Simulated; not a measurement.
# OsPd2Si2, PBE: a self-consistent calculation at fixed positions

Program: an electronic-structure code (development build), plane waves with its own PAW datasets. The cell is a known structure type with other elements put in, at an estimated volume. It was generated, and needn't be a real material.

## Input

Lengths are in Å, energies in eV and positions fractional. Keys for the starting density, mixing and convergence are left out.

```yaml
crystal:
  lattice:
    - [0.0, 3.827438, 0.0]
    - [3.827438, 0.0, 0.0]
    - [1.913719, 1.913719, -4.663013]
  atoms:
    - { symbol: Os, position: [0.0, 0.0, 0.0] }
    - { symbol: Pd, position: [0.75, 0.25, 0.5] }
    - { symbol: Pd, position: [0.25, 0.75, 0.5] }
    - { symbol: Si, position: [0.383, 0.383, 0.234] }
    - { symbol: Si, position: [0.617, 0.617, 0.766] }
kpoints:
  mp_grid: { grid: [5, 5, 4], shift: [0.0, 0.0, 0.5] }
magnetization:
  spin_polarized: false
scf:
  occupations: { method: fermi_dirac, width: 0.1211 }
  lower_state_search: "off"
hamiltonian:
  pseudopotentials: { kind: paw }
  xc: pbe
basis:
  ecutwfc: 420
```

## Result

- Free energy: -26600.6377 eV per cell, -5320.1275 eV per atom (its zero depends on the PAW datasets)
- Energy extrapolated to zero smearing: -26600.5777 eV per cell
- Valence electrons: 60
- k-points at the start of the run: 30
- Spin: not polarised

Electrons near each atom are the smooth valence density's integral over a sphere (radii in Å: Os 1.40, Pd 1.40, Si 1.40). The spheres may overlap, only waves up to 11 Å⁻¹ are summed, and the values aren't ionic charges.

| Atom | Electrons |
|---|---|
| Os 1 | 14.55 |
| Pd 2 | 18.00 |
| Pd 3 | 18.00 |
| Si 4 | 4.36 |
| Si 5 | 4.36 |

Long-wave Fourier components of the smooth valence density, as its integral over the cell times exp(-iG·r), in electrons:

| h k l | d, Å | Re | Im |
|---|---|---|---|
| 0 0 1 | 4.663 | -16.7 | 0.00 |
| 0 1 0 | 3.541 | 8.18 | 0.00 |
| 0 1 1 | 3.541 | 8.18 | 0.00 |
| 1 0 0 | 3.541 | 8.18 | 0.00 |
| 1 0 1 | 3.541 | 8.18 | 0.00 |
| 1 1 1 | 2.706 | -11.7 | 0.00 |
| 1 -1 0 | 2.706 | -11.7 | 0.00 |
| 0 1 -1 | 2.413 | 7.47 | 0.00 |
| 1 0 -1 | 2.413 | 7.47 | 0.00 |
| 0 1 2 | 2.413 | 7.47 | 0.00 |
| 1 0 2 | 2.413 | 7.47 | 0.00 |
| 1 1 0 | 2.341 | 24.9 | 0.00 |
| 1 1 2 | 2.341 | 24.9 | 0.00 |
| 1 -1 1 | 2.341 | 24.9 | 0.00 |

This state isn't known to be the ground state.
